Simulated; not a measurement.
# Mn2Sb2, r2SCAN: a self-consistent calculation at fixed positions

Program: an electronic-structure code (development build), plane waves with its own PAW datasets. The cell is a known structure type with other elements put in, at an estimated volume. It was generated, and needn't be a real material.

## Input

Lengths are in Å, energies in eV and positions fractional. Keys for the starting density, mixing and convergence are left out.

```yaml
crystal:
  lattice:
    - [5.65200917, 2.82600459, 2.82600459]
    - [2.82600459, 5.65200917, 2.82600459]
    - [2.82600459, 2.82600459, 5.65200917]
  atoms:
    - { symbol: Mn, position: [0.0, 0.0, 0.0], spin: 4.0 }
    - { symbol: Mn, position: [0.5, 0.5, 0.5], spin: 4.0 }
    - { symbol: Sb, position: [0.25, 0.25, 0.25] }
    - { symbol: Sb, position: [0.75, 0.75, 0.75] }
kpoints:
  mp_grid: { grid: [5, 5, 5], shift: [0.0, 0.0, 0.0] }
magnetization:
  spin_polarized: true
scf:
  occupations: { method: fermi_dirac, width: 0.0387 }
hamiltonian:
  pseudopotentials: { kind: paw }
  xc: r2scan
basis:
  ecutwfc: 500
```

## Result

- Free energy: -20806.8483 eV per cell, -5201.7121 eV per atom (its zero depends on the PAW datasets)
- Energy extrapolated to zero smearing: -20806.8449 eV per cell
- Valence electrons: 60
- k-points at the start of the run: 19
- Spin: collinear
- Total spin moment of the cell: about 8.0 μB

Electrons near each atom are the smooth valence density's integral over a sphere (radii in Å: Mn 1.40, Sb 1.40). The spheres may overlap, only waves up to 11 Å⁻¹ are summed, and the values aren't ionic charges. The spin moments are the program's own, from other spheres that don't overlap.

| Atom | Electrons | Spin moment, μB |
|---|---|---|
| Mn 1 | 14.01 | 4.14 |
| Mn 2 | 14.01 | 4.14 |
| Sb 3 | 13.21 | -0.20 |
| Sb 4 | 13.21 | -0.20 |

Long-wave Fourier components of the smooth valence density, as its integral over the cell times exp(-iG·r), in electrons:

| h k l | d, Å | Re | Im |
|---|---|---|---|
| 2 2 2 | 3.263 | 2.61 | 0.00 |
| 0 1 1 | 3.263 | 2.61 | 0.00 |
| 1 1 0 | 3.263 | 2.61 | 0.00 |
| 1 0 1 | 3.263 | 2.61 | 0.00 |
| 1 1 2 | 2.826 | 36.7 | 0.00 |
| 1 2 1 | 2.826 | 36.7 | 0.00 |
| 2 1 1 | 2.826 | 36.7 | 0.00 |
| 2 3 3 | 1.998 | 26.7 | 0.00 |
| 3 3 2 | 1.998 | 26.7 | 0.00 |
| 3 2 3 | 1.998 | 26.7 | 0.00 |
| 1 0 -1 | 1.998 | 26.7 | 0.00 |
| 0 1 -1 | 1.998 | 26.7 | 0.00 |
| 1 -1 0 | 1.998 | 26.7 | 0.00 |
| 3 3 4 | 1.704 | 3.21 | 0.00 |

This state isn't known to be the ground state.
